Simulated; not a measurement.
# Al2Bi2F2Ca2, PBE: a self-consistent calculation at fixed positions

Program: an electronic-structure code (development build), plane waves with its own PAW datasets. The cell is a known structure type with other elements put in, then strained and with its atoms displaced. It was generated, and needn't be a real material.

## Input

Lengths are in Å, energies in eV and positions fractional. Keys for the starting density, mixing and convergence are left out.

```yaml
crystal:
  lattice:
    - [2.758657, 2.675616, -0.037288]
    - [2.634849, -2.551808, -0.128313]
    - [0.419871, -0.230788, -13.550155]
  atoms:
    - { symbol: Al, position: [0.229127, 0.238873, 0.000948] }
    - { symbol: Al, position: [0.743372, 0.776706, 0.993456] }
    - { symbol: Bi, position: [0.221359, 0.724614, 0.913483] }
    - { symbol: Bi, position: [0.764357, 0.259157, 0.095357] }
    - { symbol: F, position: [0.260272, 0.251107, 0.511153] }
    - { symbol: F, position: [0.749937, 0.798425, 0.50649] }
    - { symbol: Ca, position: [0.276143, 0.766333, 0.59827] }
    - { symbol: Ca, position: [0.755084, 0.245999, 0.403116] }
kpoints:
  mp_grid: { grid: [5, 5, 2], shift: [0.0, 0.0, 0.5] }
magnetization:
  spin_polarized: false
scf:
  occupations: { method: gaussian, width: 0.0275 }
  lower_state_search: "off"
hamiltonian:
  pseudopotentials: { kind: paw }
  xc: pbe
basis:
  ecutwfc: 420
```

## Result

- Free energy: -31109.0613 eV per cell, -3888.6327 eV per atom (its zero depends on the PAW datasets)
- Energy extrapolated to zero smearing: -31109.0599 eV per cell
- Valence electrons: 70
- k-points at the start of the run: 25
- Spin: not polarised

Electrons near each atom are the smooth valence density's integral over a sphere (radii in Å: Al 1.40, Bi 1.40, F 0.96, Ca 1.40). The spheres may overlap, only waves up to 11 Å⁻¹ are summed, and the values aren't ionic charges.

| Atom | Electrons |
|---|---|
| Al 1 | 4.05 |
| Al 2 | 3.87 |
| Bi 3 | 13.94 |
| Bi 4 | 13.71 |
| F 5 | 6.77 |
| F 6 | 6.77 |
| Ca 7 | 8.61 |
| Ca 8 | 8.49 |

Long-wave Fourier components of the smooth valence density, as its integral over the cell times exp(-iG·r), in electrons:

| h k l | d, Å | Re | Im |
|---|---|---|---|
| 0 0 1 | 13.524 | 0.41 | 0.24 |
| 0 0 2 | 6.762 | 34.1 | -1.96 |
| 0 0 3 | 4.508 | -8.80 | 2.44 |
| 1 0 0 | 3.841 | 1.48 | 0.18 |
| 1 0 1 | 3.712 | 21.3 | -0.62 |
| 1 0 -1 | 3.677 | -14.4 | 0.07 |
| 0 1 0 | 3.660 | 0.83 | -0.38 |
| 0 1 1 | 3.595 | -21.2 | 0.35 |
| 0 1 -1 | 3.473 | 12.9 | 0.57 |
| 0 0 4 | 3.381 | -7.90 | -1.04 |
| 1 0 2 | 3.366 | 4.86 | 1.18 |
| 0 1 2 | 3.315 | -3.80 | -0.85 |
| 1 0 -2 | 3.314 | -3.74 | -2.47 |
| 0 1 -2 | 3.130 | 5.85 | 1.72 |

This state isn't known to be the ground state.
